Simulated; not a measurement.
# AsCa2Sb2, r2SCAN: a self-consistent calculation at fixed positions

Program: an electronic-structure code (development build), plane waves with its own PAW datasets. The cell is a known structure type with other elements put in, then strained and with its atoms displaced. It was generated, and needn't be a real material.

## Input

Lengths are in Å, energies in eV and positions fractional. Keys for the starting density, mixing and convergence are left out.

```yaml
crystal:
  lattice:
    - [-2.071602, 3.610933, 4.855512]
    - [4.345255, 0.07004, 0.043628]
    - [2.183719, 3.449382, -4.675672]
  atoms:
    - { symbol: As, position: [0.998702, 0.970136, 0.003998] }
    - { symbol: Ca, position: [0.669283, 0.209027, 0.237377] }
    - { symbol: Ca, position: [0.327162, 0.751007, 0.721053] }
    - { symbol: Sb, position: [0.677882, 0.503691, 0.660284] }
    - { symbol: Sb, position: [0.308465, 0.533422, 0.287993] }
kpoints:
  mp_grid: { grid: [3, 5, 3], shift: [0.5, 0.0, 0.5] }
magnetization:
  spin_polarized: false
scf:
  occupations: { method: gaussian, width: 0.1841 }
  lower_state_search: "off"
hamiltonian:
  pseudopotentials: { kind: paw }
  xc: r2scan
basis:
  ecutwfc: 500
```

## Result

- Free energy: -21509.0168 eV per cell, -4301.8034 eV per atom (its zero depends on the PAW datasets)
- Energy extrapolated to zero smearing: -21509.0035 eV per cell
- Valence electrons: 65
- k-points at the start of the run: 23
- Spin: not polarised

Electrons near each atom are the smooth valence density's integral over a sphere (radii in Å: As 1.40, Ca 1.40, Sb 1.40). The spheres may overlap, only waves up to 11 Å⁻¹ are summed, and the values aren't ionic charges.

| Atom | Electrons |
|---|---|
| As 1 | 13.80 |
| Ca 2 | 8.37 |
| Ca 3 | 8.39 |
| Sb 4 | 13.27 |
| Sb 5 | 13.27 |

Long-wave Fourier components of the smooth valence density, as its integral over the cell times exp(-iG·r), in electrons:

| h k l | d, Å | Re | Im |
|---|---|---|---|
| 1 0 0 | 5.814 | -4.63 | -0.38 |
| 0 0 1 | 5.547 | 2.66 | -2.00 |
| 1 0 -1 | 4.782 | 23.6 | -0.90 |
| 0 1 0 | 3.982 | -8.17 | 4.96 |
| 1 -1 -1 | 3.928 | -4.63 | -3.06 |
| 0 1 1 | 3.751 | 8.68 | -1.02 |
| 1 -1 0 | 3.647 | 5.66 | 0.40 |
| 1 0 1 | 3.526 | 8.71 | -1.45 |
| 1 1 0 | 3.013 | 27.4 | 2.52 |
| 2 0 -1 | 2.960 | 12.2 | -0.10 |
| 2 -1 -1 | 2.914 | 21.8 | -2.71 |
| 2 0 0 | 2.907 | -7.83 | -0.99 |
| 1 -1 -2 | 2.893 | 26.4 | -6.09 |
| 0 1 -1 | 2.886 | 25.1 | 0.57 |

This state isn't known to be the ground state.
